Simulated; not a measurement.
# Ni5Sm, a composed functional: a self-consistent calculation at fixed positions

Program: an electronic-structure code (development build), plane waves with its own PAW datasets. The cell is strained, with displaced atoms. It was generated, and needn't be a real material.

## Input

Lengths are in Å, energies in eV and positions fractional. Keys for the starting density, mixing and convergence are left out.

```yaml
crystal:
  lattice:
    - [4.967375, 0.023579, -0.020905]
    - [-2.463268, 4.259267, 0.014035]
    - [-0.016872, 0.003339, 4.024167]
  atoms:
    - { symbol: Ni, position: [0.33759, 0.665381, 0.986623] }
    - { symbol: Ni, position: [0.676962, 0.342866, 0.007601] }
    - { symbol: Sm, position: [0.006134, 0.009542, 0.999912] }
    - { symbol: Ni, position: [0.51604, 0.006067, 0.502115] }
    - { symbol: Ni, position: [0.509176, 0.514326, 0.50229] }
    - { symbol: Ni, position: [0.001346, 0.485773, 0.497611] }
kpoints:
  mp_grid: { grid: [4, 4, 5], shift: [0.0, 0.0, 0.0] }
magnetization:
  spin_polarized: false
scf:
  occupations: { method: gaussian, width: 0.1796 }
  lower_state_search: standard
hamiltonian:
  pseudopotentials: { kind: paw }
  xc: { exchange: r2scan, correlation: pbesol }
basis:
  ecutwfc: 500
```

## Result

- Free energy: -37513.7273 eV per cell, -6252.2879 eV per atom (its zero depends on the PAW datasets)
- Energy extrapolated to zero smearing: -37513.5965 eV per cell
- Valence electrons: 106
- k-points at the start of the run: 42
- Spin: not polarised

Electrons near each atom are the smooth valence density's integral over a sphere (radii in Å: Ni 1.38, Sm 1.40). The spheres may overlap, only waves up to 11 Å⁻¹ are summed, and the values aren't ionic charges.

| Atom | Electrons |
|---|---|
| Ni 1 | 17.84 |
| Ni 2 | 17.84 |
| Sm 3 | 13.73 |
| Ni 4 | 17.86 |
| Ni 5 | 17.87 |
| Ni 6 | 17.86 |

Long-wave Fourier components of the smooth valence density, as its integral over the cell times exp(-iG·r), in electrons:

| h k l | d, Å | Re | Im |
|---|---|---|---|
| 1 0 0 | 4.312 | -19.1 | 2.59 |
| 1 -1 0 | 4.276 | -19.3 | 3.56 |
| 0 1 0 | 4.271 | -20.6 | -0.85 |
| 0 0 1 | 4.024 | -4.33 | 0.76 |
| 1 0 -1 | 2.951 | 7.39 | -0.85 |
| 1 -1 -1 | 2.942 | 10.4 | -2.21 |
| 1 0 1 | 2.933 | 10.4 | -2.61 |
| 0 1 1 | 2.931 | 6.04 | 0.31 |
| 0 1 -1 | 2.926 | 9.13 | 0.37 |
| 1 -1 1 | 2.919 | 7.16 | -2.17 |
| 2 -1 0 | 2.483 | 19.1 | -2.12 |
| 1 1 0 | 2.480 | 19.1 | -3.53 |
| 1 -2 0 | 2.460 | 18.9 | -2.76 |
| 2 0 0 | 2.156 | 26.9 | -3.04 |

This state isn't known to be the ground state.
